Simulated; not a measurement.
# Si2Se4Sn, r2SCAN: a self-consistent calculation at fixed positions

Program: an electronic-structure code (development build), plane waves with its own PAW datasets. The cell is a known structure type with other elements put in, at an estimated volume. It was generated, and needn't be a real material.

## Input

Lengths are in Å, energies in eV and positions fractional. Keys for the starting density, mixing and convergence are left out.

```yaml
crystal:
  lattice:
    - [0.0, 5.491427, 0.0]
    - [5.491427, 0.0, 0.0]
    - [2.745713, 2.745713, -5.492853]
  atoms:
    - { symbol: Si, position: [0.5, 0.5, 0.0] }
    - { symbol: Si, position: [0.25, 0.75, 0.5] }
    - { symbol: Se, position: [0.876, 0.3123, 0.7792] }
    - { symbol: Se, position: [0.6877, 0.6552, 0.2208] }
    - { symbol: Se, position: [0.3448, 0.9085, 0.7792] }
    - { symbol: Se, position: [0.0915, 0.124, 0.2208] }
    - { symbol: Sn, position: [0.75, 0.25, 0.5] }
kpoints:
  mp_grid: { grid: [4, 4, 4], shift: [0.0, 0.0, 0.0] }
magnetization:
  spin_polarized: false
scf:
  occupations: { method: fermi_dirac }
  lower_state_search: "off"
hamiltonian:
  pseudopotentials: { kind: paw }
  xc: r2scan
basis:
  ecutwfc: 500
```

## Result

- Free energy: -29226.5970 eV per cell, -4175.2281 eV per atom (its zero depends on the PAW datasets)
- Energy extrapolated to zero smearing: -29226.5561 eV per cell
- Valence electrons: 86
- k-points at the start of the run: 14
- Spin: not polarised

Electrons near each atom are the smooth valence density's integral over a sphere (radii in Å: Si 1.40, Se 1.40, Sn 1.40). The spheres may overlap, only waves up to 11 Å⁻¹ are summed, and the values aren't ionic charges.

| Atom | Electrons |
|---|---|
| Si 1 | 3.13 |
| Si 2 | 3.03 |
| Se 3 | 15.18 |
| Se 4 | 15.18 |
| Se 5 | 15.18 |
| Se 6 | 15.18 |
| Sn 7 | 12.64 |

Long-wave Fourier components of the smooth valence density, as its integral over the cell times exp(-iG·r), in electrons:

| h k l | d, Å | Re | Im |
|---|---|---|---|
| 0 0 1 | 5.493 | -1.20 | 0.00 |
| 0 1 1 | 4.912 | 5.93 | 12.1 |
| 1 0 1 | 4.912 | 5.93 | -12.1 |
| 0 1 0 | 4.912 | 5.93 | -12.1 |
| 1 0 0 | 4.912 | 5.93 | 12.1 |
| 1 1 1 | 3.883 | -8.20 | 0.00 |
| 1 -1 0 | 3.883 | -8.20 | 0.00 |
| 1 1 0 | 3.171 | 11.0 | -42.3 |
| 1 -1 1 | 3.171 | 11.0 | -42.3 |
| 1 -1 -1 | 3.171 | 11.0 | 42.3 |
| 1 1 2 | 3.171 | 11.0 | 42.3 |
| 0 1 2 | 3.047 | -5.29 | -3.25 |
| 0 1 -1 | 3.047 | -5.29 | 3.25 |
| 1 0 2 | 3.047 | -5.29 | 3.25 |

This state isn't known to be the ground state.
